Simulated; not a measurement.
# Ge2HoRh2, PBE: a self-consistent calculation at fixed positions

Program: an electronic-structure code (development build), plane waves with its own PAW datasets. The cell is a known structure type with other elements put in, then strained and with its atoms displaced. It was generated, and needn't be a real material.

## Input

Lengths are in Å, energies in eV and positions fractional. Keys for the starting density, mixing and convergence are left out.

```yaml
crystal:
  lattice:
    - [-0.016246, 4.22095, 0.058778]
    - [4.170638, -0.016246, 0.068506]
    - [1.992322, 2.029531, -5.110276]
  atoms:
    - { symbol: Ge, position: [0.354638, 0.353897, 0.25482] }
    - { symbol: Ge, position: [0.623422, 0.608769, 0.744343] }
    - { symbol: Ho, position: [0.984299, 0.026296, 0.985628] }
    - { symbol: Rh, position: [0.74134, 0.250174, 0.529284] }
    - { symbol: Rh, position: [0.255828, 0.735757, 0.492416] }
kpoints:
  mp_grid: { grid: [5, 5, 4], shift: [0.0, 0.5, 0.0] }
magnetization:
  spin_polarized: false
scf:
  occupations: { method: fermi_dirac }
  lower_state_search: "off"
hamiltonian:
  pseudopotentials: { kind: paw }
  xc: pbe
basis:
  ecutwfc: 420
```

## Result

- Free energy: -32716.5513 eV per cell, -6543.3103 eV per atom (its zero depends on the PAW datasets)
- Energy extrapolated to zero smearing: -32716.1832 eV per cell
- Valence electrons: 83
- k-points at the start of the run: 51
- Spin: not polarised

Electrons near each atom are the smooth valence density's integral over a sphere (radii in Å: Ge 1.40, Ho 1.40, Rh 1.40). The spheres may overlap, only waves up to 11 Å⁻¹ are summed, and the values aren't ionic charges.

| Atom | Electrons |
|---|---|
| Ge 1 | 13.31 |
| Ge 2 | 13.54 |
| Ho 3 | 18.91 |
| Rh 4 | 16.51 |
| Rh 5 | 16.46 |

Long-wave Fourier components of the smooth valence density, as its integral over the cell times exp(-iG·r), in electrons:

| h k l | d, Å | Re | Im |
|---|---|---|---|
| 0 0 1 | 5.170 | -11.8 | 3.55 |
| 1 0 0 | 3.946 | -0.05 | 0.55 |
| 0 1 0 | 3.912 | -0.80 | -4.47 |
| 1 0 1 | 3.869 | -2.24 | 1.94 |
| 0 1 1 | 3.823 | 4.67 | -3.10 |
| 1 -1 0 | 2.978 | 11.0 | 3.35 |
| 1 1 1 | 2.953 | 11.2 | 4.26 |
| 1 0 -1 | 2.707 | 29.7 | 1.27 |
| 0 1 -1 | 2.701 | 24.1 | -1.81 |
| 1 0 2 | 2.633 | 28.0 | 3.89 |
| 0 1 2 | 2.614 | 20.2 | 2.28 |
| 1 1 0 | 2.613 | 29.7 | -0.09 |
| 0 0 2 | 2.585 | 12.1 | -0.38 |
| 1 -1 1 | 2.585 | 30.1 | 2.28 |

This state isn't known to be the ground state.
